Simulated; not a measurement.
# Na4Cl8Ag2, a composed functional: a self-consistent calculation at fixed positions

Program: an electronic-structure code (development build), plane waves with its own PAW datasets. The cell is a known structure type with other elements put in, then strained and with its atoms displaced. It was generated, and needn't be a real material.

## Input

Lengths are in Å, energies in eV and positions fractional. Keys for the starting density, mixing and convergence are left out.

```yaml
crystal:
  lattice:
    - [4.102493, 0.016391, 0.039579]
    - [0.048211, 11.472515, 0.04848]
    - [-0.241857, 0.027847, 7.036755]
  atoms:
    - { symbol: Na, position: [0.517554, 0.171118, 0.39697] }
    - { symbol: Na, position: [0.475134, 0.681538, 0.121487] }
    - { symbol: Na, position: [0.496789, 0.826528, 0.602977] }
    - { symbol: Na, position: [0.533273, 0.30826, 0.897837] }
    - { symbol: Cl, position: [0.023737, 0.18856, 0.125241] }
    - { symbol: Cl, position: [0.961297, 0.686646, 0.382921] }
    - { symbol: Cl, position: [0.971469, 0.799604, 0.869091] }
    - { symbol: Cl, position: [0.969433, 0.312637, 0.597691] }
    - { symbol: Ag, position: [0.018659, 0.998851, 0.986512] }
    - { symbol: Ag, position: [0.012297, 0.503261, 0.493976] }
    - { symbol: Cl, position: [0.471698, 0.952442, 0.252842] }
    - { symbol: Cl, position: [0.589414, 0.433978, 0.250737] }
    - { symbol: Cl, position: [0.548403, 0.050966, 0.768083] }
    - { symbol: Cl, position: [0.452671, 0.538636, 0.74435] }
kpoints:
  mp_grid: { grid: [5, 2, 3], shift: [0.5, 0.0, 0.0] }
magnetization:
  spin_polarized: false
scf:
  occupations: { method: gaussian, width: 0.1259 }
  lower_state_search: "off"
hamiltonian:
  pseudopotentials: { kind: paw }
  xc:
    exchange: { pbe: { weight: 1.0, kappa: 0.98, mu: 0.2458 } }
    correlation: pbesol
basis:
  ecutwfc: 420
```

## Result

- Free energy: -29948.2967 eV per cell, -2139.1641 eV per atom (its zero depends on the PAW datasets)
- Energy extrapolated to zero smearing: -29948.2445 eV per cell
- Valence electrons: 130
- k-points at the start of the run: 16
- Spin: not polarised

Electrons near each atom are the smooth valence density's integral over a sphere (radii in Å: Na 1.40, Cl 1.28, Ag 1.40). The spheres may overlap, only waves up to 11 Å⁻¹ are summed, and the values aren't ionic charges.

| Atom | Electrons |
|---|---|
| Na 1 | 8.23 |
| Na 2 | 8.19 |
| Na 3 | 8.21 |
| Na 4 | 8.20 |
| Cl 5 | 6.26 |
| Cl 6 | 6.32 |
| Cl 7 | 6.24 |
| Cl 8 | 6.28 |
| Ag 9 | 17.99 |
| Ag 10 | 18.14 |
| Cl 11 | 6.21 |
| Cl 12 | 6.19 |
| Cl 13 | 6.23 |
| Cl 14 | 6.19 |

Long-wave Fourier components of the smooth valence density, as its integral over the cell times exp(-iG·r), in electrons:

| h k l | d, Å | Re | Im |
|---|---|---|---|
| 0 1 0 | 11.472 | 0.98 | -0.73 |
| 0 0 1 | 7.039 | -1.32 | -0.45 |
| 0 1 1 | 6.021 | 29.6 | 1.24 |
| 0 1 -1 | 5.978 | 30.5 | -3.01 |
| 0 2 0 | 5.736 | 14.9 | -0.57 |
| 0 2 1 | 4.465 | -12.5 | 1.20 |
| 0 2 -1 | 4.429 | 10.7 | -1.64 |
| 1 0 0 | 4.101 | 1.36 | 2.20 |
| 1 1 0 | 3.872 | 1.34 | -0.48 |
| 1 -1 0 | 3.852 | -6.01 | -2.58 |
| 0 3 0 | 3.824 | 0.26 | -0.12 |
| 1 0 -1 | 3.582 | 0.03 | -2.59 |
| 0 0 2 | 3.519 | 18.0 | 4.22 |
| 1 0 1 | 3.506 | -0.49 | -1.10 |

This state isn't known to be the ground state.
